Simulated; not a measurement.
# Na4O8Rh4, PBE: a self-consistent calculation at fixed positions

Program: an electronic-structure code (development build), plane waves with its own PAW datasets. The cell is strained, with displaced atoms. It was generated, and needn't be a real material.

## Input

Lengths are in Å, energies in eV and positions fractional. Keys for the starting density, mixing and convergence are left out.

```yaml
crystal:
  lattice:
    - [6.306303, 0.013413, -0.068979]
    - [-3.141535, 5.355466, 0.062843]
    - [3.091641, -1.753324, 5.194736]
  atoms:
    - { symbol: Na, position: [0.983525, 0.990476, 0.01988] }
    - { symbol: Na, position: [0.00387, 0.475259, 0.983547] }
    - { symbol: Na, position: [0.496115, 0.974025, 0.001182] }
    - { symbol: Na, position: [0.508381, 0.500232, 0.00275] }
    - { symbol: O, position: [0.253062, 0.219112, 0.67412] }
    - { symbol: O, position: [0.276472, 0.754243, 0.738748] }
    - { symbol: O, position: [0.771821, 0.247166, 0.690347] }
    - { symbol: O, position: [0.766379, 0.714077, 0.677527] }
    - { symbol: O, position: [0.25786, 0.260744, 0.277584] }
    - { symbol: O, position: [0.254494, 0.728689, 0.30959] }
    - { symbol: O, position: [0.73881, 0.274745, 0.263961] }
    - { symbol: O, position: [0.718485, 0.775031, 0.309547] }
    - { symbol: Rh, position: [0.006838, 0.027044, 0.508588] }
    - { symbol: Rh, position: [0.006835, 0.513673, 0.505902] }
    - { symbol: Rh, position: [0.487805, 0.9949, 0.498184] }
    - { symbol: Rh, position: [0.462108, 0.485053, 0.528867] }
kpoints:
  mp_grid: { grid: [4, 4, 4], shift: [0.0, 0.5, 0.0] }
magnetization:
  spin_polarized: false
scf:
  occupations: { method: fermi_dirac }
  lower_state_search: "off"
hamiltonian:
  pseudopotentials: { kind: paw }
  xc: pbe
basis:
  ecutwfc: 420
```

## Result

- Free energy: -36091.4607 eV per cell, -2255.7163 eV per atom (its zero depends on the PAW datasets)
- Energy extrapolated to zero smearing: -36091.4259 eV per cell
- Valence electrons: 152
- k-points at the start of the run: 32
- Spin: not polarised

Electrons near each atom are the smooth valence density's integral over a sphere (radii in Å: Na 1.40, O 0.95, Rh 1.40). The spheres may overlap, only waves up to 11 Å⁻¹ are summed, and the values aren't ionic charges.

| Atom | Electrons |
|---|---|
| Na 1 | 8.48 |
| Na 2 | 8.56 |
| Na 3 | 8.55 |
| Na 4 | 8.55 |
| O 5 | 5.86 |
| O 6 | 5.63 |
| O 7 | 5.67 |
| O 8 | 5.65 |
| O 9 | 5.66 |
| O 10 | 5.79 |
| O 11 | 5.57 |
| O 12 | 5.63 |
| Rh 13 | 16.65 |
| Rh 14 | 16.73 |
| Rh 15 | 16.61 |
| Rh 16 | 16.76 |

Long-wave Fourier components of the smooth valence density, as the integral over the cell of the density times exp(-iG·r), in electrons:

| h k l | d, Å | Re | Im |
|---|---|---|---|
| 0 0 1 | 5.237 | -38.1 | 2.54 |
| 1 0 0 | 5.167 | -1.21 | -4.82 |
| 0 1 0 | 5.091 | -1.12 | -1.57 |
| 1 -1 1 | 5.090 | -0.13 | 0.01 |
| 1 -1 0 | 4.515 | -0.47 | 5.17 |
| 1 0 1 | 4.447 | 0.39 | 6.13 |
| 0 1 -1 | 4.407 | 0.48 | 4.51 |
| 1 0 -1 | 3.207 | -1.40 | 3.37 |
| 0 1 1 | 3.185 | -0.50 | -1.09 |
| 2 -1 1 | 3.153 | -0.77 | 1.63 |
| 1 -1 2 | 3.146 | -0.38 | -6.95 |
| 1 1 0 | 3.116 | -0.61 | -2.28 |
| 1 -2 1 | 3.104 | -0.49 | -9.64 |
| 1 -1 -1 | 2.748 | -3.19 | 0.38 |

This state isn't known to be the ground state.
